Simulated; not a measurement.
# Ga3Nb, PBE: a self-consistent calculation at fixed positions

Program: an electronic-structure code (development build), plane waves with its own PAW datasets. The cell is a known structure type with other elements put in, then strained and with its atoms displaced. It was generated, and needn't be a real material.

## Input

Lengths are in Å, energies in eV and positions fractional. Keys for the starting density, mixing and convergence are left out.

```yaml
crystal:
  lattice:
    - [3.971761, -0.09416, -0.005876]
    - [-0.09416, 4.097932, 0.030859]
    - [-0.005876, 0.030859, 3.867975]
  atoms:
    - { symbol: Ga, position: [0.022996, 0.502823, 0.501688] }
    - { symbol: Ga, position: [0.467105, 0.044055, 0.457604] }
    - { symbol: Ga, position: [0.470969, 0.514055, 0.979812] }
    - { symbol: Nb, position: [0.953739, 0.967134, 0.968199] }
kpoints:
  mp_grid: { grid: [5, 5, 5], shift: [0.0, 0.5, 0.0] }
magnetization:
  spin_polarized: false
scf:
  occupations: { method: fermi_dirac, width: 0.0193 }
  lower_state_search: "off"
hamiltonian:
  pseudopotentials: { kind: paw }
  xc: pbe
basis:
  ecutwfc: 420
```

## Result

- Free energy: -15901.4942 eV per cell, -3975.3736 eV per atom (its zero depends on the PAW datasets)
- Energy extrapolated to zero smearing: -15901.4919 eV per cell
- Valence electrons: 52
- k-points at the start of the run: 63
- Spin: not polarised

Electrons near each atom are the smooth valence density's integral over a sphere (radii in Å: Ga 1.40, Nb 1.40). The spheres may overlap, only waves up to 11 Å⁻¹ are summed, and the values aren't ionic charges.

| Atom | Electrons |
|---|---|
| Ga 1 | 12.30 |
| Ga 2 | 12.28 |
| Ga 3 | 12.28 |
| Nb 4 | 11.39 |

Long-wave Fourier components of the smooth valence density, as its integral over the cell times exp(-iG·r), in electrons:

| h k l | d, Å | Re | Im |
|---|---|---|---|
| 0 1 0 | 4.094 | -2.07 | 0.14 |
| 1 0 0 | 3.969 | -1.69 | -2.95 |
| 0 0 1 | 3.868 | -1.55 | 0.43 |
| 1 -1 0 | 2.918 | -1.62 | -0.10 |
| 0 1 1 | 2.833 | -3.00 | 2.04 |
| 0 1 -1 | 2.790 | -1.06 | 6.39 |
| 1 1 0 | 2.785 | -3.23 | 5.81 |
| 1 0 -1 | 2.773 | -2.48 | 0.71 |
| 1 0 1 | 2.766 | -3.70 | 5.58 |
| 1 -1 -1 | 2.344 | 27.9 | 1.32 |
| 1 -1 1 | 2.315 | 25.0 | 8.51 |
| 1 1 1 | 2.270 | 25.9 | 4.77 |
| 1 1 -1 | 2.251 | 26.5 | -2.57 |
| 0 2 0 | 2.047 | 23.4 | -3.70 |

This state isn't known to be the ground state.
